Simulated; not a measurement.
# Pt8Sn8Pd2Cl8Tl4, a composed functional: a self-consistent calculation at fixed positions

Program: an electronic-structure code (development build), plane waves with its own PAW datasets. The cell is a stack of two films. It was generated, and needn't be a real material.

## Input

Lengths are in Å, energies in eV and positions fractional. Keys for the starting density, mixing and convergence are left out.

```yaml
crystal:
  lattice:
    - [4.031269, 0.037667, 0.055168]
    - [0.056561, 5.9674, -0.152776]
    - [0.382997, -0.706321, 29.366251]
  atoms:
    - { symbol: Pt, position: [0.164157, 0.041479, 0.016267] }
    - { symbol: Pt, position: [0.662028, 0.035526, 0.122234] }
    - { symbol: Pt, position: [0.136482, 0.075115, 0.226684] }
    - { symbol: Pt, position: [0.636954, 0.062412, 0.326267] }
    - { symbol: Pt, position: [0.179779, 0.557797, 0.015592] }
    - { symbol: Pt, position: [0.687455, 0.526929, 0.120967] }
    - { symbol: Pt, position: [0.162506, 0.538487, 0.217869] }
    - { symbol: Pt, position: [0.674046, 0.564706, 0.32857] }
    - { symbol: Sn, position: [0.678471, 0.316104, 0.051429] }
    - { symbol: Sn, position: [0.191569, 0.287437, 0.150135] }
    - { symbol: Sn, position: [0.659398, 0.312052, 0.257137] }
    - { symbol: Sn, position: [0.167326, 0.303423, 0.364101] }
    - { symbol: Sn, position: [0.187464, 0.802184, 0.092891] }
    - { symbol: Sn, position: [0.673091, 0.749556, 0.187446] }
    - { symbol: Sn, position: [0.172138, 0.815606, 0.292793] }
    - { symbol: Sn, position: [0.661869, 0.797678, 0.394646] }
    - { symbol: Pd, position: [0.501822, 0.331946, 0.672413] }
    - { symbol: Pd, position: [0.470814, 0.300586, 0.956967] }
    - { symbol: Cl, position: [0.459055, 0.536885, 0.45374] }
    - { symbol: Cl, position: [0.427251, 0.532399, 0.734085] }
    - { symbol: Cl, position: [0.438513, 0.087796, 0.454533] }
    - { symbol: Cl, position: [0.465802, 0.072793, 0.74291] }
    - { symbol: Cl, position: [0.450034, 0.103736, 0.606876] }
    - { symbol: Cl, position: [0.460033, 0.081096, 0.895906] }
    - { symbol: Cl, position: [0.505513, 0.522478, 0.605532] }
    - { symbol: Cl, position: [0.443477, 0.536851, 0.895052] }
    - { symbol: Tl, position: [0.949473, 0.307712, 0.527957] }
    - { symbol: Tl, position: [0.959927, 0.303279, 0.814797] }
    - { symbol: Tl, position: [0.983815, 0.799698, 0.675276] }
    - { symbol: Tl, position: [0.936192, 0.832204, 0.962878] }
kpoints:
  mp_grid: { grid: [5, 3, 1], shift: [0.0, 0.5, 0.0] }
magnetization:
  spin_polarized: false
scf:
  occupations: { method: gaussian, width: 0.0615 }
  lower_state_search: "off"
hamiltonian:
  pseudopotentials: { kind: paw }
  xc: { exchange: { rpbe: 0.87, rpw86: 0.13 }, correlation: lda }
basis:
  ecutwfc: 420
```

## Result

- Free energy: -219005.6920 eV per cell, -7300.1897 eV per atom (its zero depends on the PAW datasets)
- Energy extrapolated to zero smearing: -219005.6804 eV per cell
- Valence electrons: 400
- k-points at the start of the run: 8
- Spin: not polarised

Electrons near each atom are the smooth valence density's integral over a sphere (radii in Å: Pt 1.40, Sn 1.40, Pd 1.40, Cl 1.28, Tl 1.40). The spheres may overlap, only waves up to 11 Å⁻¹ are summed, and the values aren't ionic charges.

| Atom | Electrons |
|---|---|
| Pt 1 | 17.42 |
| Pt 2 | 17.40 |
| Pt 3 | 17.28 |
| Pt 4 | 17.36 |
| Pt 5 | 17.22 |
| Pt 6 | 17.63 |
| Pt 7 | 17.46 |
| Pt 8 | 17.41 |
| Sn 9 | 12.60 |
| Sn 10 | 12.75 |
| Sn 11 | 12.66 |
| Sn 12 | 12.31 |
| Sn 13 | 12.55 |
| Sn 14 | 12.76 |
| Sn 15 | 12.54 |
| Sn 16 | 12.45 |
| Pd 17 | 17.46 |
| Pd 18 | 17.54 |
| Cl 19 | 6.29 |
| Cl 20 | 6.43 |
| Cl 21 | 6.28 |
| Cl 22 | 6.22 |
| Cl 23 | 6.30 |
| Cl 24 | 6.37 |
| Cl 25 | 6.30 |
| Cl 26 | 6.26 |
| Tl 27 | 11.13 |
| Tl 28 | 11.12 |
| Tl 29 | 11.17 |
| Tl 30 | 11.72 |

Long-wave Fourier components of the smooth valence density, as its integral over the cell times exp(-iG·r), in electrons:

| h k l | d, Å | Re | Im |
|---|---|---|---|
| 0 0 1 | 29.330 | 58.5 | -101 |
| 0 0 2 | 14.665 | -21.4 | -33.3 |
| 0 0 3 | 9.777 | 58.0 | -2.59 |
| 0 0 4 | 7.332 | -1.44 | 9.75 |
| 0 1 0 | 5.961 | -19.2 | -38.7 |
| 0 1 -1 | 5.900 | -16.6 | 4.16 |
| 0 0 5 | 5.866 | -5.42 | 13.2 |
| 0 1 1 | 5.785 | 19.6 | -7.78 |
| 0 1 -2 | 5.621 | 2.45 | -12.8 |
| 0 1 2 | 5.428 | 1.26 | 3.58 |
| 0 1 -3 | 5.207 | -7.47 | 9.22 |
| 0 1 3 | 4.980 | 16.9 | 5.62 |
| 0 0 6 | 4.888 | 35.3 | 4.81 |
| 0 1 -4 | 4.743 | 11.2 | -7.71 |

This state isn't known to be the ground state.
